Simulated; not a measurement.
# Tl3Ce, PBE: a self-consistent calculation at fixed positions

Program: an electronic-structure code (development build), plane waves with its own PAW datasets. The cell is a known structure type with other elements put in, then strained and with its atoms displaced. It was generated, and needn't be a real material.

## Input

Lengths are in Å, energies in eV and positions fractional. Keys for the starting density, mixing and convergence are left out.

```yaml
crystal:
  lattice:
    - [4.986857, -0.056572, 0.166341]
    - [-0.056572, 4.997293, -0.268533]
    - [0.166341, -0.268533, 4.846504]
  atoms:
    - { symbol: Tl, position: [0.0176, 0.512236, 0.511089] }
    - { symbol: Tl, position: [0.577149, 0.990865, 0.476305] }
    - { symbol: Tl, position: [0.435538, 0.469526, 0.042309] }
    - { symbol: Ce, position: [0.028116, 0.944336, 0.95689] }
kpoints:
  mp_grid: { grid: [4, 4, 4], shift: [0.0, 0.5, 0.0] }
magnetization:
  spin_polarized: false
scf:
  occupations: { method: fermi_dirac }
  lower_state_search: "off"
hamiltonian:
  pseudopotentials: { kind: paw }
  xc: pbe
basis:
  ecutwfc: 420
```

## Result

- Free energy: -40908.3161 eV per cell, -10227.0790 eV per atom (its zero depends on the PAW datasets)
- Energy extrapolated to zero smearing: -40908.1689 eV per cell
- Valence electrons: 51
- k-points at the start of the run: 32
- Spin: not polarised

Electrons near each atom are the smooth valence density's integral over a sphere (radii in Å: Tl 1.40, Ce 1.40). The spheres may overlap, only waves up to 11 Å⁻¹ are summed, and the values aren't ionic charges.

| Atom | Electrons |
|---|---|
| Tl 1 | 11.36 |
| Tl 2 | 11.30 |
| Tl 3 | 11.31 |
| Ce 4 | 9.33 |

Long-wave Fourier components of the smooth valence density, as the integral over the cell of the density times exp(-iG·r), in electrons:

| h k l | d, Å | Re | Im |
|---|---|---|---|
| 1 0 0 | 4.978 | -0.18 | -1.81 |
| 0 1 0 | 4.974 | -2.25 | 2.24 |
| 0 0 1 | 4.817 | -2.52 | -1.24 |
| 0 1 -1 | 3.663 | -1.39 | -2.47 |
| 1 0 1 | 3.582 | -2.60 | -1.81 |
| 1 -1 0 | 3.549 | -2.15 | 3.23 |
| 1 1 0 | 3.489 | -2.97 | 10.3 |
| 1 0 -1 | 3.353 | -2.76 | -11.4 |
| 0 1 1 | 3.288 | -3.35 | 0.90 |
| 1 -1 1 | 3.043 | 24.9 | -4.96 |
| 1 1 -1 | 2.866 | 20.4 | 0.23 |
| 1 1 1 | 2.787 | 21.7 | 0.38 |
| 1 -1 -1 | 2.702 | 18.7 | -3.48 |
| 2 0 0 | 2.489 | 15.1 | -2.84 |

This state isn't known to be the ground state. Spin polarisation was switched off, and a magnetic state may lie much lower.
